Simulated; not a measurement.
# EuReO6Ba2, RPBE: a self-consistent calculation at fixed positions

Program: an electronic-structure code (development build), plane waves with its own PAW datasets. The cell matches entry 1534222 of the Crystallography Open Database, at 1.030 times its volume per atom.

## Input

Lengths are in Å, energies in eV and positions fractional. Keys for the starting density, mixing and convergence are left out.

```yaml
crystal:
  lattice:
    - [0.0, 4.260466, 4.260466]
    - [4.260466, 0.0, 4.260466]
    - [4.260466, 4.260466, 0.0]
  symmetry: { detect: false, time_reversal: true }
  atoms:
    - { symbol: Eu, position: [0.5, 0.5, 0.5], spin: 7.0 }
    - { symbol: Re, position: [0.0, 0.0, 0.0], spin: 2.0 }
    - { symbol: O, position: [0.75, 0.25, 0.25] }
    - { symbol: O, position: [0.25, 0.75, 0.25] }
    - { symbol: O, position: [0.25, 0.75, 0.75] }
    - { symbol: O, position: [0.75, 0.25, 0.75] }
    - { symbol: O, position: [0.25, 0.25, 0.75] }
    - { symbol: O, position: [0.75, 0.75, 0.25] }
    - { symbol: Ba, position: [0.25, 0.25, 0.25] }
    - { symbol: Ba, position: [0.75, 0.75, 0.75] }
kpoints:
  mp_grid: { grid: [4, 4, 4], shift: [0.0, 0.0, 0.0] }
magnetization:
  spin_polarized: true
  magnetic_field: -15.96
scf:
  occupations: { method: cold, width: 0.0135 }
  lower_state_search: standard
hamiltonian:
  pseudopotentials: { kind: paw }
  xc: rpbe
basis:
  ecutwfc: 420
```

## Result

- Free energy: -34999.0768 eV per cell, -3499.9077 eV per atom (its zero depends on the PAW datasets)
- Energy extrapolated to zero smearing: -34999.0765 eV per cell
- Valence electrons: 88
- k-points at the start of the run: 36
- Spin: collinear
- Total spin moment of the cell: about -8.0 μB

Electrons near each atom are the smooth valence density's integral over a sphere (radii in Å: Eu 1.40, Re 1.40, O 0.95, Ba 1.40). The spheres may overlap, only waves up to 11 Å⁻¹ are summed, and the values aren't ionic charges. The spin moments are the program's own, from other spheres that don't overlap.

| Atom | Electrons | Spin moment, μB |
|---|---|---|
| Eu 1 | 15.41 | -5.74 |
| Re 2 | 13.41 | -1.15 |
| O 3 | 5.67 | -0.01 |
| O 4 | 5.67 | -0.01 |
| O 5 | 5.67 | -0.01 |
| O 6 | 5.67 | -0.01 |
| O 7 | 5.67 | -0.01 |
| O 8 | 5.67 | -0.01 |
| Ba 9 | 7.35 | -0.01 |
| Ba 10 | 7.35 | -0.01 |

Long-wave Fourier components of the smooth valence density, as its integral over the cell times exp(-iG·r), in electrons:

| h k l | d, Å | Re | Im |
|---|---|---|---|
| 0 0 1 | 4.920 | -1.80 | 0.00 |
| 0 1 0 | 4.920 | -1.80 | 0.00 |
| 1 0 0 | 4.920 | -1.80 | 0.00 |
| 1 1 1 | 4.920 | -1.80 | 0.00 |
| 0 1 1 | 4.261 | 22.5 | 0.00 |
| 1 0 1 | 4.261 | 22.5 | 0.00 |
| 1 1 0 | 4.261 | 22.5 | 0.00 |
| 0 1 -1 | 3.013 | 15.6 | 0.00 |
| 1 0 -1 | 3.013 | 15.6 | 0.00 |
| 1 1 2 | 3.013 | 15.6 | 0.00 |
| 1 -1 0 | 3.013 | 15.6 | 0.00 |
| 1 2 1 | 3.013 | 15.6 | 0.00 |
| 2 1 1 | 3.013 | 15.6 | 0.00 |
| 0 1 2 | 2.569 | -1.54 | 0.00 |

This state isn't known to be the ground state.
